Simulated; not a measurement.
# O2SK2, HSE06: a self-consistent calculation at fixed positions

Program: an electronic-structure code (development build), plane waves with its own PAW datasets. The cell is a known structure type with other elements put in, at an estimated volume. It was generated, and needn't be a real material.

## Input

Lengths are in Å, energies in eV and positions fractional. Keys for the starting density, mixing and convergence are left out.

```yaml
crystal:
  lattice:
    - [4.101901, 0.0, 0.0]
    - [-2.05095, 3.552355, 0.0]
    - [0.0, 0.0, 7.240127]
  atoms:
    - { symbol: O, position: [0.3333, 0.6667, 0.62] }
    - { symbol: O, position: [0.6667, 0.3333, 0.38] }
    - { symbol: S, position: [0.0, 0.0, 0.0] }
    - { symbol: K, position: [0.3333, 0.6667, 0.29] }
    - { symbol: K, position: [0.6667, 0.3333, 0.71] }
kpoints:
  mp_grid: { grid: [3, 3, 2], shift: [0, 0, 0] }
magnetization:
  spin_polarized: false
scf:
  occupations: { method: fermi_dirac }
hamiltonian:
  pseudopotentials: { kind: paw }
  xc: hse06
basis:
  ecutwfc: 420
```

## Result

The hybrid ran on the mesh above. Its free energy and density were then corrected to a 5×5×3 mesh, by adding the change that a PBE run showed between the two meshes.

- Free energy: -5104.7823 eV per cell, -1020.9565 eV per atom (its zero depends on the PAW datasets)
- Valence electrons: 36
- k-points at the start of the run: 8
- Spin: not polarised

Electrons near each atom are the smooth valence density's integral over a sphere (radii in Å: O 0.95, S 1.32, K 1.40). The spheres may overlap, only waves up to 11 Å⁻¹ are summed, and the values aren't ionic charges.

| Atom | Electrons |
|---|---|
| O 1 | 5.33 |
| O 2 | 5.33 |
| S 3 | 4.87 |
| K 4 | 8.00 |
| K 5 | 8.00 |

Long-wave Fourier components of the smooth valence density, as its integral over the cell times exp(-iG·r), in electrons:

| h k l | d, Å | Re | Im |
|---|---|---|---|
| 0 0 1 | 7.240 | -7.24 | 0.00 |
| 0 0 2 | 3.620 | -6.49 | 0.00 |
| 0 1 0 | 3.552 | -7.34 | 0.00 |
| 1 0 0 | 3.552 | -7.34 | 0.00 |
| 1 -1 0 | 3.552 | -7.36 | 0.00 |
| 1 0 1 | 3.189 | 3.84 | 0.00 |
| 1 0 -1 | 3.189 | 11.0 | 0.00 |
| 0 1 1 | 3.189 | 11.0 | 0.00 |
| 0 1 -1 | 3.189 | 3.84 | 0.00 |
| 1 -1 1 | 3.189 | 11.1 | 0.00 |
| 1 -1 -1 | 3.189 | 3.85 | 0.00 |
| 0 1 2 | 2.535 | 8.42 | 0.00 |
| 0 1 -2 | 2.535 | 2.01 | 0.00 |
| 1 0 2 | 2.535 | 2.01 | 0.00 |

This state isn't known to be the ground state.
